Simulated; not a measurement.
# PdTi, a composed functional: a self-consistent calculation at fixed positions

Program: an electronic-structure code (development build), plane waves with its own PAW datasets. The cell is a known structure type with other elements put in, then strained and with its atoms displaced. It was generated, and needn't be a real material.

## Input

Lengths are in Å, energies in eV and positions fractional. Keys for the starting density, mixing and convergence are left out.

```yaml
crystal:
  lattice:
    - [3.133243, 0.023109, 0.020983]
    - [0.023109, 3.1462, -0.005903]
    - [0.020983, -0.005903, 3.087503]
  atoms:
    - { symbol: Pd, position: [0.991027, 0.980269, 0.978305], spin: 1.0 }
    - { symbol: Ti, position: [0.500227, 0.547551, 0.457767], spin: -1.0 }
kpoints:
  mp_grid: { grid: [6, 6, 6], shift: [0, 0, 0] }
magnetization:
  spin_polarized: true
scf:
  occupations: { method: fermi_dirac }
hamiltonian:
  pseudopotentials: { kind: paw }
  xc:
    exchange: hjs_pbesol
    correlation: pbesol
    exx: { coeff: 0.27, omega: 0.232 }
basis:
  ecutwfc: 420
```

## Result

- Free energy: -9411.1278 eV per cell, -4705.5639 eV per atom (its zero depends on the PAW datasets)
- Energy extrapolated to zero smearing: -9411.1068 eV per cell
- Valence electrons: 30
- k-points at the start of the run: 112
- Spin: collinear
- Total spin moment of the cell: about -1.0 μB

Electrons near each atom are the smooth valence density's integral over a sphere (radii in Å: Pd 1.40, Ti 1.40). The spheres may overlap, only waves up to 11 Å⁻¹ are summed, and the values aren't ionic charges. The spin moments are the program's own, from other spheres that don't overlap.

| Atom | Electrons | Spin moment, μB |
|---|---|---|
| Pd 1 | 17.61 | -0.08 |
| Ti 2 | 10.94 | -0.69 |

Long-wave Fourier components of the smooth valence density, as its integral over the cell times exp(-iG·r), in electrons:

| h k l | d, Å | Re | Im |
|---|---|---|---|
| 0 1 0 | 3.146 | 4.89 | 3.74 |
| 1 0 0 | 3.133 | 4.58 | 0.70 |
| 0 0 1 | 3.087 | 4.71 | -0.33 |
| 1 1 0 | 2.236 | 13.6 | -0.06 |
| 1 0 1 | 2.214 | 13.5 | 3.04 |
| 0 1 -1 | 2.208 | 13.0 | -2.94 |
| 1 -1 0 | 2.204 | 13.5 | 0.99 |
| 0 1 1 | 2.199 | 13.4 | 1.99 |
| 1 0 -1 | 2.184 | 13.5 | -2.07 |
| 1 1 1 | 1.817 | 1.76 | 2.08 |
| 1 1 -1 | 1.805 | 2.63 | 2.50 |
| 1 -1 1 | 1.804 | 2.62 | -1.79 |
| 1 -1 -1 | 1.783 | 1.83 | -1.34 |
| 0 2 0 | 1.573 | 7.24 | -0.67 |

This state isn't known to be the ground state.
